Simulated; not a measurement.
# Sb2EuMn2, PBE: a self-consistent calculation at fixed positions

Program: an electronic-structure code (development build), plane waves with its own PAW datasets. The cell is a known structure type with other elements put in, then strained and with its atoms displaced. It was generated, and needn't be a real material.

## Input

Lengths are in Å, energies in eV and positions fractional. Keys for the starting density, mixing and convergence are left out.

```yaml
crystal:
  lattice:
    - [2.195469, 3.836774, 0.02008]
    - [-2.227246, 3.85512, 0.05109]
    - [-0.052261, 0.06925, 7.396462]
  atoms:
    - { symbol: Sb, position: [0.368416, 0.38883, 0.266113] }
    - { symbol: Sb, position: [0.644388, 0.740765, 0.732421] }
    - { symbol: Eu, position: [0.091729, 0.937657, 0.965949] }
    - { symbol: Mn, position: [0.376654, 0.300013, 0.621639] }
    - { symbol: Mn, position: [0.634116, 0.730609, 0.374254] }
kpoints:
  mp_grid: { grid: [5, 5, 3], shift: [0.5, 0.0, 0.5] }
magnetization:
  spin_polarized: false
scf:
  occupations: { method: fermi_dirac }
  lower_state_search: "off"
hamiltonian:
  pseudopotentials: { kind: paw }
  xc: pbe
basis:
  ecutwfc: 420
```

## Result

- Free energy: -29524.3287 eV per cell, -5904.8657 eV per atom (its zero depends on the PAW datasets)
- Energy extrapolated to zero smearing: -29523.7414 eV per cell
- Valence electrons: 77
- k-points at the start of the run: 38
- Spin: not polarised

Electrons near each atom are the smooth valence density's integral over a sphere (radii in Å: Sb 1.40, Eu 1.40, Mn 1.40). The spheres may overlap, only waves up to 11 Å⁻¹ are summed, and the values aren't ionic charges.

| Atom | Electrons |
|---|---|
| Sb 1 | 13.27 |
| Sb 2 | 13.45 |
| Eu 3 | 14.78 |
| Mn 4 | 14.43 |
| Mn 5 | 14.30 |

Long-wave Fourier components of the smooth valence density, as its integral over the cell times exp(-iG·r), in electrons:

| h k l | d, Å | Re | Im |
|---|---|---|---|
| 0 0 1 | 7.395 | -8.09 | 2.96 |
| 0 1 0 | 3.847 | -3.06 | 8.73 |
| 1 1 0 | 3.845 | -9.17 | 3.15 |
| 1 0 0 | 3.820 | -20.3 | -5.24 |
| 0 0 2 | 3.697 | -9.65 | 4.55 |
| 0 1 1 | 3.443 | 12.2 | 11.2 |
| 1 1 1 | 3.438 | 23.6 | -7.30 |
| 1 0 -1 | 3.398 | 23.2 | -8.26 |
| 1 0 1 | 3.390 | 18.7 | -3.80 |
| 1 1 -1 | 3.386 | 16.0 | 0.27 |
| 0 1 -1 | 3.383 | 15.3 | -4.11 |
| 0 1 2 | 2.695 | -3.62 | 3.75 |
| 1 1 2 | 2.690 | 27.0 | -0.78 |
| 1 0 -2 | 2.661 | 25.7 | -8.34 |

This state isn't known to be the ground state.
